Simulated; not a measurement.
# Sc3Ag3In3, r2SCAN: a self-consistent calculation at fixed positions

Program: an electronic-structure code (development build), plane waves with its own PAW datasets. The cell is a known structure type with other elements put in, at an estimated volume, with no exact symmetry. It was generated, and needn't be a real material.

## Input

Lengths are in Å, energies in eV and positions fractional. Keys for the starting density, mixing and convergence are left out.

```yaml
crystal:
  lattice:
    - [3.47927507, 6.13493718, 0.06976741]
    - [-3.57030752, 6.18749479, -0.08202708]
    - [0.09300099, -0.00433704, 4.38090226]
  atoms:
    - { symbol: Sc, position: [0.536844, 0.44256, 0.479393] }
    - { symbol: Sc, position: [0.425495, 0.990666, 0.48027] }
    - { symbol: Sc, position: [0.991964, 0.592576, 0.461577] }
    - { symbol: Ag, position: [0.283519, 0.746238, 0.98832] }
    - { symbol: Ag, position: [0.743895, 0.01429, 0.044184] }
    - { symbol: Ag, position: [0.999914, 0.244606, 0.965164] }
    - { symbol: In, position: [0.648857, 0.691664, 0.970486] }
    - { symbol: In, position: [0.311154, 0.361628, 0.968215] }
    - { symbol: In, position: [0.982038, 0.947935, 0.528479] }
kpoints:
  mp_grid: { grid: [3, 3, 4], shift: [0.5, 0.0, 0.0] }
magnetization:
  spin_polarized: false
scf:
  occupations: { method: gaussian, width: 0.0653 }
  lower_state_search: "off"
hamiltonian:
  pseudopotentials: { kind: paw }
  xc: r2scan
basis:
  ecutwfc: 500
```

## Result

- Free energy: -46070.3976 eV per cell, -5118.9331 eV per atom (its zero depends on the PAW datasets)
- Energy extrapolated to zero smearing: -46070.3909 eV per cell
- Valence electrons: 129
- k-points at the start of the run: 19
- Spin: not polarised

Electrons near each atom are the smooth valence density's integral over a sphere (radii in Å: Sc 1.40, Ag 1.40, In 1.40). The spheres may overlap, only waves up to 11 Å⁻¹ are summed, and the values aren't ionic charges.

| Atom | Electrons |
|---|---|
| Sc 1 | 9.36 |
| Sc 2 | 9.34 |
| Sc 3 | 9.51 |
| Ag 4 | 18.34 |
| Ag 5 | 18.24 |
| Ag 6 | 18.07 |
| In 7 | 11.82 |
| In 8 | 11.74 |
| In 9 | 11.71 |

Long-wave Fourier components of the smooth valence density, as its integral over the cell times exp(-iG·r), in electrons:

| h k l | d, Å | Re | Im |
|---|---|---|---|
| 1 1 0 | 6.161 | 10.2 | 3.33 |
| 0 1 0 | 6.155 | 9.30 | 6.38 |
| 1 0 0 | 6.077 | 5.04 | -1.34 |
| 0 0 1 | 4.378 | 31.2 | 1.76 |
| 0 1 -1 | 3.633 | 0.66 | -1.46 |
| 1 0 1 | 3.615 | 4.73 | 1.97 |
| 1 1 -1 | 3.571 | -3.05 | -9.08 |
| 1 2 0 | 3.571 | 4.45 | 15.6 |
| 1 1 1 | 3.566 | 10.7 | -5.08 |
| 2 1 0 | 3.526 | -3.84 | -10.9 |
| 1 -1 0 | 3.522 | 3.74 | 23.5 |
| 0 1 1 | 3.505 | 4.06 | -6.53 |
| 1 0 -1 | 3.493 | -5.03 | -3.82 |
| 2 2 0 | 3.080 | -4.12 | 3.96 |

This state isn't known to be the ground state.
